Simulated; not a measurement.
# CsCl4Sn, PBE: a self-consistent calculation at fixed positions

Program: an electronic-structure code (development build), plane waves with its own PAW datasets. The system is an isolated atom, molecule or cluster in a periodic box.

## Input

Lengths are in Å, energies in eV and positions fractional. Keys for the starting density, mixing and convergence are left out.

```yaml
crystal:
  lattice:
    - [14.247612, 0.0, 0.0]
    - [0.0, 12.910149, 0.0]
    - [0.0, 0.0, 12.195039]
  atoms:
    - { symbol: Cs, position: [0.462260753, 0.659591548, 0.519841842] }
    - { symbol: Cl, position: [0.527367921, 0.385156092, 0.54973644] }
    - { symbol: Cl, position: [0.691546632, 0.583413059, 0.413349688] }
    - { symbol: Sn, position: [0.36683064, 0.340408452, 0.520994907] }
    - { symbol: Cl, position: [0.358041134, 0.446399748, 0.360369816] }
    - { symbol: Cl, position: [0.308453368, 0.467771506, 0.639630184] }
kpoints:
  mp_grid: { grid: [1, 1, 1], shift: [0.0, 0.0, 0.0] }
magnetization:
  spin_polarized: true
scf:
  occupations: { method: fermi_dirac, width: 0.0329 }
hamiltonian:
  pseudopotentials: { kind: paw }
  xc: pbe
basis:
  ecutwfc: 420
```

## Result

- Free energy: -16018.3242 eV per cell, -2669.7207 eV per atom (its zero depends on the PAW datasets)
- Energy extrapolated to zero smearing: -16018.3160 eV per cell
- Valence electrons: 51
- k-points at the start of the run: 1
- Spin: collinear
- Total spin moment of the cell: about -1.0 μB

Electrons near each atom are the smooth valence density's integral over a sphere (radii in Å: Cs 1.40, Cl 1.28, Sn 1.40). The spheres may overlap, only waves up to 11 Å⁻¹ are summed, and the values aren't ionic charges. The spin moments are the program's own, from other spheres that don't overlap.

| Atom | Electrons | Spin moment, μB |
|---|---|---|
| Cs 1 | 6.66 | 0.00 |
| Cl 2 | 6.19 | -0.08 |
| Cl 3 | 5.99 | -0.50 |
| Sn 4 | 12.26 | -0.06 |
| Cl 5 | 6.21 | -0.05 |
| Cl 6 | 6.23 | -0.04 |

Long-wave Fourier components of the smooth valence density, as its integral over the cell times exp(-iG·r), in electrons:

| h k l | d, Å | Re | Im |
|---|---|---|---|
| 1 0 0 | 14.248 | -32.9 | -15.8 |
| 0 1 0 | 12.910 | -36.0 | -9.25 |
| 0 0 1 | 12.195 | -42.1 | 1.18 |
| 1 1 0 | 9.567 | 10.0 | 16.9 |
| 1 -1 0 | 9.567 | 33.9 | 4.68 |
| 1 0 1 | 9.265 | 33.4 | 10.6 |
| 1 0 -1 | 9.265 | 23.0 | 13.3 |
| 0 1 1 | 8.865 | 31.7 | 7.86 |
| 0 1 -1 | 8.865 | 25.5 | 8.02 |
| 1 1 1 | 7.527 | -13.7 | -11.0 |
| 1 1 -1 | 7.527 | -2.65 | -14.1 |
| 1 -1 1 | 7.527 | -30.9 | -3.03 |
| 1 -1 -1 | 7.527 | -25.5 | -0.96 |
| 2 0 0 | 7.124 | 0.05 | 19.3 |

This state isn't known to be the ground state.
